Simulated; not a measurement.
# Ga3Rh3Os3, r2SCAN: a self-consistent calculation at fixed positions

Program: an electronic-structure code (development build), plane waves with its own PAW datasets. The cell is a known structure type with other elements put in, at an estimated volume. It was generated, and needn't be a real material.

## Input

Lengths are in Å, energies in eV and positions fractional. Keys for the starting density, mixing and convergence are left out.

```yaml
crystal:
  lattice:
    - [3.380291, 5.854833, 0.0]
    - [-3.380291, 5.854833, 0.0]
    - [0.0, 0.0, 3.309878]
  atoms:
    - { symbol: Ga, position: [0.7349, 0.2651, 0.5] }
    - { symbol: Ga, position: [0.2651, 0.0, 0.5] }
    - { symbol: Ga, position: [0.0, 0.7349, 0.5] }
    - { symbol: Rh, position: [0.3333, 0.3334, 0.5] }
    - { symbol: Rh, position: [0.6667, 0.6666, 0.5] }
    - { symbol: Os, position: [0.40225, 0.59775, 0.0] }
    - { symbol: Os, position: [0.59775, 0.0, 0.0] }
    - { symbol: Os, position: [0.0, 0.40225, 0.0] }
    - { symbol: Rh, position: [0.0, 0.0, 0.0] }
kpoints:
  mp_grid: { grid: [3, 3, 5], shift: [0.0, 0.0, 0.5] }
magnetization:
  spin_polarized: false
scf:
  occupations: { method: fermi_dirac }
  lower_state_search: "off"
hamiltonian:
  pseudopotentials: { kind: paw }
  xc: r2scan
basis:
  ecutwfc: 500
```

## Result

- Free energy: -64806.3677 eV per cell, -7200.7075 eV per atom (its zero depends on the PAW datasets)
- Energy extrapolated to zero smearing: -64806.1993 eV per cell
- Valence electrons: 138
- k-points at the start of the run: 12
- Spin: not polarised

Electrons near each atom are the smooth valence density's integral over a sphere (radii in Å: Ga 1.40, Rh 1.40, Os 1.40). The spheres may overlap, only waves up to 11 Å⁻¹ are summed, and the values aren't ionic charges.

| Atom | Electrons |
|---|---|
| Ga 1 | 12.48 |
| Ga 2 | 12.48 |
| Ga 3 | 12.48 |
| Rh 4 | 16.68 |
| Rh 5 | 16.68 |
| Os 6 | 14.77 |
| Os 7 | 14.77 |
| Os 8 | 14.77 |
| Rh 9 | 16.73 |

Long-wave Fourier components of the smooth valence density, as its integral over the cell times exp(-iG·r), in electrons:

| h k l | d, Å | Re | Im |
|---|---|---|---|
| 0 1 0 | 5.855 | 0.73 | 0.00 |
| 1 0 0 | 5.855 | 0.75 | 0.00 |
| 1 1 0 | 5.855 | 0.75 | 0.00 |
| 1 2 0 | 3.380 | 10.8 | 0.24 |
| 1 -1 0 | 3.380 | 10.8 | 0.24 |
| 2 1 0 | 3.380 | 10.8 | -0.24 |
| 0 0 1 | 3.310 | -10.3 | 0.00 |
| 0 2 0 | 2.927 | 6.19 | 0.00 |
| 2 0 0 | 2.927 | 6.16 | 0.00 |
| 2 2 0 | 2.927 | 6.16 | 0.00 |
| 0 1 1 | 2.881 | 8.00 | 0.00 |
| 0 1 -1 | 2.881 | 8.00 | 0.00 |
| 1 0 1 | 2.881 | 7.99 | 0.00 |
| 1 0 -1 | 2.881 | 7.99 | 0.00 |

This state isn't known to be the ground state.
